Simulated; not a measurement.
# YGe2Rh2, r2SCAN: a self-consistent calculation at fixed positions

Program: an electronic-structure code (development build), plane waves with its own PAW datasets. The cell is strained, with displaced atoms. It was generated, and needn't be a real material.

## Input

Lengths are in Å, energies in eV and positions fractional. Keys for the starting density, mixing and convergence are left out.

```yaml
crystal:
  lattice:
    - [0.007374, 4.200862, -0.014387]
    - [4.074611, 0.007374, -0.017635]
    - [2.062927, 2.122013, -5.199875]
  atoms:
    - { symbol: "Y", position: [0.919222, 0.975678, 0.038656] }
    - { symbol: Ge, position: [0.400097, 0.397376, 0.235039] }
    - { symbol: Ge, position: [0.600802, 0.666992, 0.729911] }
    - { symbol: Rh, position: [0.755164, 0.255619, 0.505234] }
    - { symbol: Rh, position: [0.215128, 0.775727, 0.521197] }
kpoints:
  mp_grid: { grid: [5, 5, 4], shift: [0.0, 0.0, 0.0] }
magnetization:
  spin_polarized: false
scf:
  occupations: { method: gaussian, width: 0.1925 }
  lower_state_search: "off"
hamiltonian:
  pseudopotentials: { kind: paw }
  xc: r2scan
basis:
  ecutwfc: 500
```

## Result

- Free energy: -25300.1740 eV per cell, -5060.0348 eV per atom (its zero depends on the PAW datasets)
- Energy extrapolated to zero smearing: -25300.1524 eV per cell
- Valence electrons: 73
- k-points at the start of the run: 51
- Spin: not polarised

Electrons near each atom are the smooth valence density's integral over a sphere (radii in Å: Y 1.40, Ge 1.40, Rh 1.40). The spheres may overlap, only waves up to 11 Å⁻¹ are summed, and the values aren't ionic charges.

| Atom | Electrons |
|---|---|
| Y 1 | 8.76 |
| Ge 2 | 13.35 |
| Ge 3 | 13.63 |
| Rh 4 | 16.57 |
| Rh 5 | 16.50 |

Long-wave Fourier components of the smooth valence density, as its integral over the cell times exp(-iG·r), in electrons:

| h k l | d, Å | Re | Im |
|---|---|---|---|
| 0 0 1 | 5.184 | -21.2 | 0.37 |
| 1 0 1 | 3.903 | -8.08 | 0.44 |
| 1 0 0 | 3.884 | -8.71 | 3.64 |
| 0 1 1 | 3.803 | -12.3 | 1.45 |
| 0 1 0 | 3.781 | -6.04 | 3.74 |
| 1 1 1 | 2.930 | 2.46 | 2.10 |
| 1 -1 0 | 2.920 | 2.66 | 1.50 |
| 1 0 2 | 2.678 | 19.6 | 3.30 |
| 1 0 -1 | 2.660 | 10.7 | 1.24 |
| 0 1 2 | 2.647 | 19.5 | -2.03 |
| 0 1 -1 | 2.624 | 16.7 | -2.46 |
| 0 0 2 | 2.592 | 4.69 | -9.01 |
| 1 1 2 | 2.563 | 20.1 | -2.44 |
| 1 -1 -1 | 2.545 | 24.0 | 7.49 |

This state isn't known to be the ground state.
